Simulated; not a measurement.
# Ce2, a composed functional: a self-consistent calculation at fixed positions

Program: an electronic-structure code (development build), plane waves with its own PAW datasets. The cell is a known structure type with other elements put in, at an estimated volume. It was generated, and needn't be a real material.

## Input

Lengths are in Å, energies in eV and positions fractional. Keys for the starting density, mixing and convergence are left out.

```yaml
crystal:
  lattice:
    - [1.869405, 3.2379, 0.0]
    - [-1.869405, 3.2379, 0.0]
    - [0.0, 0.0, 12.060191]
  atoms:
    - { symbol: Ce, position: [0.33333, 0.33334, 0.25] }
    - { symbol: Ce, position: [0.66666, 0.66667, 0.75] }
kpoints:
  mp_grid: { grid: [6, 6, 2], shift: [0.0, 0.0, 0.0] }
magnetization:
  spin_polarized: false
scf:
  occupations: { method: fermi_dirac }
  lower_state_search: "off"
hamiltonian:
  pseudopotentials: { kind: paw }
  xc: { exchange: pbe, correlation: lda }
basis:
  ecutwfc: 420
```

## Result

- Free energy: -13280.9908 eV per cell, -6640.4954 eV per atom (its zero depends on the PAW datasets)
- Energy extrapolated to zero smearing: -13280.6339 eV per cell
- Valence electrons: 24
- k-points at the start of the run: 14
- Spin: not polarised

Electrons near each atom are the smooth valence density's integral over a sphere (radii in Å: Ce 1.40). The spheres may overlap, only waves up to 11 Å⁻¹ are summed, and the values aren't ionic charges.

| Atom | Electrons |
|---|---|
| Ce 1 | 9.33 |
| Ce 2 | 9.33 |

Long-wave Fourier components of the smooth valence density, as its integral over the cell times exp(-iG·r), in electrons:

| h k l | d, Å | Re | Im |
|---|---|---|---|
| 0 0 2 | 6.030 | -18.5 | 0.00 |
| 1 1 0 | 3.238 | -4.98 | 0.00 |
| 0 1 0 | 3.238 | -4.98 | 0.00 |
| 1 0 0 | 3.238 | -4.98 | 0.00 |
| 0 1 1 | 3.127 | -8.28 | 0.00 |
| 0 1 -1 | 3.127 | 8.28 | 0.00 |
| 1 0 1 | 3.127 | -8.28 | 0.00 |
| 1 0 -1 | 3.127 | 8.28 | 0.00 |
| 1 1 1 | 3.127 | 8.28 | 0.00 |
| 1 1 -1 | 3.127 | -8.28 | 0.00 |
| 0 0 4 | 3.015 | 9.88 | 0.00 |
| 1 1 2 | 2.853 | 4.21 | 0.00 |
| 1 1 -2 | 2.853 | 4.21 | 0.00 |
| 0 1 2 | 2.853 | 4.21 | 0.00 |

This state isn't known to be the ground state.
